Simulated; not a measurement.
# NaSbCs2Cl6, r2SCAN: a self-consistent calculation at fixed positions

Program: an electronic-structure code (development build), plane waves with its own PAW datasets. The cell is a known structure type with other elements put in, at an estimated volume. It was generated, and needn't be a real material.

## Input

Lengths are in Å, energies in eV and positions fractional. Keys for the starting density, mixing and convergence are left out.

```yaml
crystal:
  lattice:
    - [0.0, 5.437567, 5.437567]
    - [5.437567, 0.0, 5.437567]
    - [5.437567, 5.437567, 0.0]
  atoms:
    - { symbol: Na, position: [0.0, 0.0, 0.0] }
    - { symbol: Sb, position: [0.5, 0.5, 0.5] }
    - { symbol: Cs, position: [0.25, 0.25, 0.25] }
    - { symbol: Cs, position: [0.75, 0.75, 0.75] }
    - { symbol: Cl, position: [0.7477, 0.2523, 0.2523] }
    - { symbol: Cl, position: [0.2523, 0.7477, 0.2523] }
    - { symbol: Cl, position: [0.2523, 0.7477, 0.7477] }
    - { symbol: Cl, position: [0.7477, 0.2523, 0.7477] }
    - { symbol: Cl, position: [0.2523, 0.2523, 0.7477] }
    - { symbol: Cl, position: [0.7477, 0.7477, 0.2523] }
kpoints:
  mp_grid: { grid: [3, 3, 3], shift: [0.0, 0.0, 0.0] }
magnetization:
  spin_polarized: false
scf:
  occupations: { method: fermi_dirac }
  lower_state_search: "off"
hamiltonian:
  pseudopotentials: { kind: paw }
  xc: r2scan
basis:
  ecutwfc: 500
```

## Result

- Free energy: -25878.6725 eV per cell, -2587.8672 eV per atom (its zero depends on the PAW datasets)
- Energy extrapolated to zero smearing: -25878.6725 eV per cell
- Valence electrons: 84
- k-points at the start of the run: 4
- Spin: not polarised

Electrons near each atom are the smooth valence density's integral over a sphere (radii in Å: Na 1.40, Sb 1.40, Cs 1.40, Cl 1.28). The spheres may overlap, only waves up to 11 Å⁻¹ are summed, and the values aren't ionic charges.

| Atom | Electrons |
|---|---|
| Na 1 | 8.28 |
| Sb 2 | 12.69 |
| Cs 3 | 6.67 |
| Cs 4 | 6.67 |
| Cl 5 | 6.21 |
| Cl 6 | 6.21 |
| Cl 7 | 6.21 |
| Cl 8 | 6.21 |
| Cl 9 | 6.21 |
| Cl 10 | 6.21 |

Long-wave Fourier components of the smooth valence density, as its integral over the cell times exp(-iG·r), in electrons:

| h k l | d, Å | Re | Im |
|---|---|---|---|
| 0 0 1 | 6.279 | -5.12 | 0.00 |
| 0 1 0 | 6.279 | -5.12 | 0.00 |
| 1 0 0 | 6.279 | -5.12 | 0.00 |
| 1 1 1 | 6.279 | -5.12 | 0.00 |
| 0 1 1 | 5.438 | 19.3 | 0.00 |
| 1 0 1 | 5.438 | 19.3 | 0.00 |
| 1 1 0 | 5.438 | 19.3 | 0.00 |
| 1 2 1 | 3.845 | 17.0 | 0.00 |
| 2 1 1 | 3.845 | 17.0 | 0.00 |
| 0 1 -1 | 3.845 | 17.0 | 0.00 |
| 1 0 -1 | 3.845 | 17.0 | 0.00 |
| 1 1 2 | 3.845 | 17.0 | 0.00 |
| 1 -1 0 | 3.845 | 17.0 | 0.00 |
| 1 1 -1 | 3.279 | -2.34 | 0.00 |

This state isn't known to be the ground state.
